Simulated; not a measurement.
# Cs2OsCl6, a composed functional: a self-consistent calculation at fixed positions

Program: an electronic-structure code (development build), plane waves with its own PAW datasets. The cell is a known structure type with other elements put in, then strained and with its atoms displaced. It was generated, and needn't be a real material.

## Input

Lengths are in Å, energies in eV and positions fractional. Keys for the starting density, mixing and convergence are left out.

```yaml
crystal:
  lattice:
    - [-0.023282, 5.111775, 5.123053]
    - [5.092229, 0.038926, 5.060845]
    - [5.014979, 4.972316, 0.116176]
  atoms:
    - { symbol: Cs, position: [0.24583, 0.25143, 0.232198] }
    - { symbol: Cs, position: [0.746993, 0.734443, 0.753977] }
    - { symbol: Os, position: [0.990117, 0.995786, 0.999664] }
    - { symbol: Cl, position: [0.75673, 0.261797, 0.249858] }
    - { symbol: Cl, position: [0.254188, 0.733637, 0.237927] }
    - { symbol: Cl, position: [0.25985, 0.767319, 0.737168] }
    - { symbol: Cl, position: [0.746213, 0.255244, 0.757703] }
    - { symbol: Cl, position: [0.234799, 0.26305, 0.746548] }
    - { symbol: Cl, position: [0.762115, 0.742538, 0.224145] }
kpoints:
  mp_grid: { grid: [3, 3, 3], shift: [0.5, 0.5, 0.5] }
magnetization:
  spin_polarized: false
scf:
  occupations: { method: fermi_dirac }
  lower_state_search: "off"
hamiltonian:
  pseudopotentials: { kind: paw }
  xc:
    exchange: { pbe: { weight: 1.0, kappa: 1.292, mu: 0.1435 } }
    correlation: lyp
basis:
  ecutwfc: 420
```

## Result

- Free energy: -28849.0230 eV per cell, -3205.4470 eV per atom (its zero depends on the PAW datasets)
- Energy extrapolated to zero smearing: -28848.8608 eV per cell
- Valence electrons: 76
- k-points at the start of the run: 14
- Spin: not polarised

Electrons near each atom are the smooth valence density's integral over a sphere (radii in Å: Cs 1.40, Os 1.40, Cl 1.28). The spheres may overlap, only waves up to 11 Å⁻¹ are summed, and the values aren't ionic charges.

| Atom | Electrons |
|---|---|
| Cs 1 | 6.70 |
| Cs 2 | 6.70 |
| Os 3 | 14.35 |
| Cl 4 | 6.13 |
| Cl 5 | 6.15 |
| Cl 6 | 6.16 |
| Cl 7 | 6.17 |
| Cl 8 | 6.15 |
| Cl 9 | 6.18 |

Long-wave Fourier components of the smooth valence density, as the integral over the cell of the density times exp(-iG·r), in electrons:

| h k l | d, Å | Re | Im |
|---|---|---|---|
| 1 0 0 | 5.907 | 14.1 | 0.81 |
| 1 1 1 | 5.870 | 13.6 | 1.13 |
| 0 1 0 | 5.809 | 11.3 | 0.24 |
| 0 0 1 | 5.692 | 15.2 | 0.14 |
| 0 1 1 | 5.064 | 11.7 | 1.24 |
| 1 1 0 | 5.031 | 11.8 | -0.76 |
| 1 0 1 | 5.019 | 11.9 | 0.90 |
| 2 1 1 | 3.619 | 9.69 | 0.15 |
| 1 -1 0 | 3.602 | 9.75 | 0.40 |
| 1 2 1 | 3.589 | 9.69 | 4.30 |
| 1 0 -1 | 3.549 | 9.80 | 1.83 |
| 1 1 2 | 3.530 | 9.44 | 3.67 |
| 0 1 -1 | 3.492 | 9.41 | -0.09 |
| 2 0 1 | 3.074 | 9.39 | 1.18 |

This state isn't known to be the ground state.
